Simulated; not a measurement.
# Nb12In2Sn2, PBE: a self-consistent calculation at fixed positions

Program: an electronic-structure code (development build), plane waves with its own PAW datasets. The cell is a stack of two films. It was generated, and needn't be a real material.

## Input

Lengths are in Å, energies in eV and positions fractional. Keys for the starting density, mixing and convergence are left out.

```yaml
crystal:
  lattice:
    - [5.294291, -0.005997, 0.115793]
    - [0.005997, -5.427862, 0.048124]
    - [0.236895, -0.098454, 10.587473]
  atoms:
    - { symbol: Nb, position: [0.47636, 0.468257, 0.430424] }
    - { symbol: Nb, position: [0.969454, 0.202981, 0.054224] }
    - { symbol: Nb, position: [0.457282, 0.457078, 0.184664] }
    - { symbol: Nb, position: [0.951891, 0.721151, 0.06723] }
    - { symbol: Nb, position: [0.705464, 0.940154, 0.312903] }
    - { symbol: Nb, position: [0.238157, 0.962433, 0.309611] }
    - { symbol: In, position: [0.952625, 0.443551, 0.308661] }
    - { symbol: In, position: [0.467083, 0.966363, 0.061619] }
    - { symbol: Sn, position: [0.954749, 0.448071, 0.810554] }
    - { symbol: Sn, position: [0.457503, 0.950213, 0.572631] }
    - { symbol: Nb, position: [0.459647, 0.431122, 0.926614] }
    - { symbol: Nb, position: [0.9722, 0.201296, 0.555733] }
    - { symbol: Nb, position: [0.461483, 0.438585, 0.687198] }
    - { symbol: Nb, position: [0.94957, 0.682399, 0.572545] }
    - { symbol: Nb, position: [0.716239, 0.944225, 0.80907] }
    - { symbol: Nb, position: [0.236907, 0.948206, 0.800778] }
kpoints:
  mp_grid: { grid: [4, 4, 2], shift: [0.0, 0.5, 0.5] }
magnetization:
  spin_polarized: false
scf:
  occupations: { method: fermi_dirac, width: 0.073 }
  lower_state_search: "off"
hamiltonian:
  pseudopotentials: { kind: paw }
  xc: pbe
basis:
  ecutwfc: 420
```

## Result

- Free energy: -77871.6852 eV per cell, -4866.9803 eV per atom (its zero depends on the PAW datasets)
- Energy extrapolated to zero smearing: -77871.4993 eV per cell
- Valence electrons: 210
- k-points at the start of the run: 16
- Spin: not polarised

Electrons near each atom are the smooth valence density's integral over a sphere (radii in Å: Nb 1.40, In 1.40, Sn 1.40). The spheres may overlap, only waves up to 11 Å⁻¹ are summed, and the values aren't ionic charges.

| Atom | Electrons |
|---|---|
| Nb 1 | 11.40 |
| Nb 2 | 11.37 |
| Nb 3 | 11.37 |
| Nb 4 | 11.34 |
| Nb 5 | 11.43 |
| Nb 6 | 11.41 |
| In 7 | 11.81 |
| In 8 | 11.83 |
| Sn 9 | 12.58 |
| Sn 10 | 12.60 |
| Nb 11 | 11.44 |
| Nb 12 | 11.37 |
| Nb 13 | 11.49 |
| Nb 14 | 11.39 |
| Nb 15 | 11.44 |
| Nb 16 | 11.48 |

Long-wave Fourier components of the smooth valence density, as its integral over the cell times exp(-iG·r), in electrons:

| h k l | d, Å | Re | Im |
|---|---|---|---|
| 0 0 1 | 10.579 | -0.65 | 3.17 |
| 0 1 0 | 5.427 | 0.59 | -1.77 |
| 1 0 0 | 5.290 | -3.99 | 1.28 |
| 0 0 2 | 5.289 | -4.69 | -1.74 |
| 0 1 1 | 4.865 | 1.93 | -2.35 |
| 1 0 1 | 4.818 | 1.80 | 0.69 |
| 0 1 -1 | 4.794 | 0.41 | -1.57 |
| 1 0 -1 | 4.650 | 0.71 | -0.43 |
| 1 0 2 | 3.826 | -1.05 | 0.42 |
| 0 1 2 | 3.823 | 5.90 | -6.34 |
| 1 1 0 | 3.791 | -8.45 | -5.74 |
| 1 -1 0 | 3.785 | -3.11 | -1.56 |
| 0 1 -2 | 3.754 | -0.19 | 2.57 |
| 1 0 -2 | 3.660 | 2.91 | 1.15 |

This state isn't known to be the ground state.
